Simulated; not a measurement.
# Ba2Au3Br2S4, LDA: a self-consistent calculation at fixed positions

Program: an electronic-structure code (development build), plane waves with its own PAW datasets. The cell is a known structure type with other elements put in, then strained and with its atoms displaced. It was generated, and needn't be a real material.

## Input

Lengths are in Å, energies in eV and positions fractional. Keys for the starting density, mixing and convergence are left out.

```yaml
crystal:
  lattice:
    - [0.056088, 6.050052, -0.005217]
    - [6.174296, 0.056088, -0.043663]
    - [3.172565, 3.059926, -8.050295]
  atoms:
    - { symbol: Ba, position: [0.362779, 0.33095, 0.287914] }
    - { symbol: Ba, position: [0.629836, 0.631208, 0.722556] }
    - { symbol: Au, position: [0.510649, 0.98354, 0.014321] }
    - { symbol: Au, position: [0.981431, 0.505502, 0.013791] }
    - { symbol: Au, position: [0.966142, 0.011995, 0.01769] }
    - { symbol: Br, position: [0.739834, 0.264255, 0.502054] }
    - { symbol: Br, position: [0.242562, 0.769482, 0.478979] }
    - { symbol: S, position: [0.228314, 0.243625, 0.020554] }
    - { symbol: S, position: [0.272669, 0.76792, 0.993086] }
    - { symbol: S, position: [0.753478, 0.738919, 0.004598] }
    - { symbol: S, position: [0.761854, 0.248028, 0.004523] }
kpoints:
  mp_grid: { grid: [3, 3, 3], shift: [0.5, 0.5, 0.5] }
magnetization:
  spin_polarized: false
scf:
  occupations: { method: fermi_dirac }
  lower_state_search: "off"
hamiltonian:
  pseudopotentials: { kind: paw }
  xc: lda
basis:
  ecutwfc: 420
```

## Result

- Free energy: -59021.0881 eV per cell, -5365.5535 eV per atom (its zero depends on the PAW datasets)
- Energy extrapolated to zero smearing: -59021.0424 eV per cell
- Valence electrons: 115
- k-points at the start of the run: 14
- Spin: not polarised

Electrons near each atom are the smooth valence density's integral over a sphere (radii in Å: Ba 1.40, Au 1.40, Br 1.40, S 1.32). The spheres may overlap, only waves up to 11 Å⁻¹ are summed, and the values aren't ionic charges.

| Atom | Electrons |
|---|---|
| Ba 1 | 7.35 |
| Ba 2 | 7.33 |
| Au 3 | 18.78 |
| Au 4 | 18.90 |
| Au 5 | 18.97 |
| Br 6 | 6.04 |
| Br 7 | 6.04 |
| S 8 | 6.02 |
| S 9 | 6.00 |
| S 10 | 6.66 |
| S 11 | 6.91 |

Long-wave Fourier components of the smooth valence density, as its integral over the cell times exp(-iG·r), in electrons:

| h k l | d, Å | Re | Im |
|---|---|---|---|
| 0 0 1 | 8.025 | 58.1 | -6.48 |
| 0 1 1 | 5.789 | 6.97 | -1.63 |
| 0 1 0 | 5.734 | 8.65 | -0.02 |
| 1 0 1 | 5.663 | 7.67 | 4.66 |
| 1 0 0 | 5.658 | 6.82 | 6.24 |
| 1 1 1 | 4.361 | -13.1 | 0.88 |
| 1 -1 0 | 4.282 | -13.2 | 2.33 |
| 0 1 2 | 4.072 | 20.8 | -1.75 |
| 0 1 -1 | 4.015 | 23.4 | 4.01 |
| 0 0 2 | 4.013 | 55.8 | -7.51 |
| 1 0 2 | 4.011 | 25.2 | 2.36 |
| 1 0 -1 | 4.005 | 23.1 | 7.72 |
| 1 1 2 | 3.850 | -7.44 | 1.76 |
| 1 1 0 | 3.814 | -7.69 | -2.44 |

This state isn't known to be the ground state.
